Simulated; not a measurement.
# Sn2Ni4Cu2, a composed functional: a self-consistent calculation at fixed positions

Program: an electronic-structure code (development build), plane waves with its own PAW datasets. The cell is strained, with displaced atoms. It was generated, and needn't be a real material.

## Input

Lengths are in Å, energies in eV and positions fractional. Keys for the starting density, mixing and convergence are left out.

```yaml
crystal:
  lattice:
    - [-2.998475, 5.976966, 2.941829]
    - [2.995669, -0.025077, 2.989177]
    - [2.989174, 2.993123, -0.018581]
  atoms:
    - { symbol: Sn, position: [0.21178, 0.761027, 0.553685] }
    - { symbol: Sn, position: [0.798967, 0.244893, 0.427254] }
    - { symbol: Ni, position: [0.145868, 0.384424, 0.259198] }
    - { symbol: Ni, position: [0.643824, 0.846317, 0.278429] }
    - { symbol: Ni, position: [0.354474, 0.037514, 0.724471] }
    - { symbol: Ni, position: [0.881985, 0.683905, 0.709783] }
    - { symbol: Cu, position: [0.00869, 0.016185, 0.042818] }
    - { symbol: Cu, position: [0.485637, 0.506627, 0.996587] }
kpoints:
  mp_grid: { grid: [3, 5, 5], shift: [0.0, 0.5, 0.5] }
magnetization:
  spin_polarized: false
scf:
  occupations: { method: fermi_dirac }
  lower_state_search: "off"
hamiltonian:
  pseudopotentials: { kind: paw }
  xc: { exchange: r2scan, correlation: pbe }
basis:
  ecutwfc: 500
```

## Result

- Free energy: -48713.9900 eV per cell, -6089.2487 eV per atom (its zero depends on the PAW datasets)
- Energy extrapolated to zero smearing: -48713.9230 eV per cell
- Valence electrons: 138
- k-points at the start of the run: 38
- Spin: not polarised

Electrons near each atom are the smooth valence density's integral over a sphere (radii in Å: Sn 1.40, Ni 1.38, Cu 1.40). The spheres may overlap, only waves up to 11 Å⁻¹ are summed, and the values aren't ionic charges.

| Atom | Electrons |
|---|---|
| Sn 1 | 12.94 |
| Sn 2 | 12.66 |
| Ni 3 | 18.19 |
| Ni 4 | 17.66 |
| Ni 5 | 18.14 |
| Ni 6 | 18.19 |
| Cu 7 | 19.00 |
| Cu 8 | 18.65 |

Long-wave Fourier components of the smooth valence density, as the integral over the cell of the density times exp(-iG·r), in electrons:

| h k l | d, Å | Re | Im |
|---|---|---|---|
| 1 0 0 | 6.880 | 8.72 | -4.94 |
| 1 0 1 | 3.624 | 3.03 | -7.06 |
| 0 1 0 | 3.620 | 6.69 | 11.5 |
| 0 1 1 | 3.604 | -18.5 | 1.05 |
| 1 -1 0 | 3.476 | 17.6 | 4.40 |
| 0 0 1 | 3.466 | 4.14 | -5.18 |
| 2 0 0 | 3.440 | 5.42 | 2.53 |
| 1 1 1 | 3.438 | 25.4 | -0.93 |
| 2 0 1 | 2.997 | -7.50 | -0.59 |
| 1 -1 -1 | 2.993 | -11.7 | 13.6 |
| 1 1 0 | 2.986 | -5.34 | -3.74 |
| 2 -1 0 | 2.758 | -4.15 | 4.98 |
| 1 0 -1 | 2.747 | -11.2 | -0.35 |
| 2 1 1 | 2.727 | -7.72 | -23.7 |

This state isn't known to be the ground state. Spin polarisation was switched off, and a magnetic state may lie much lower.
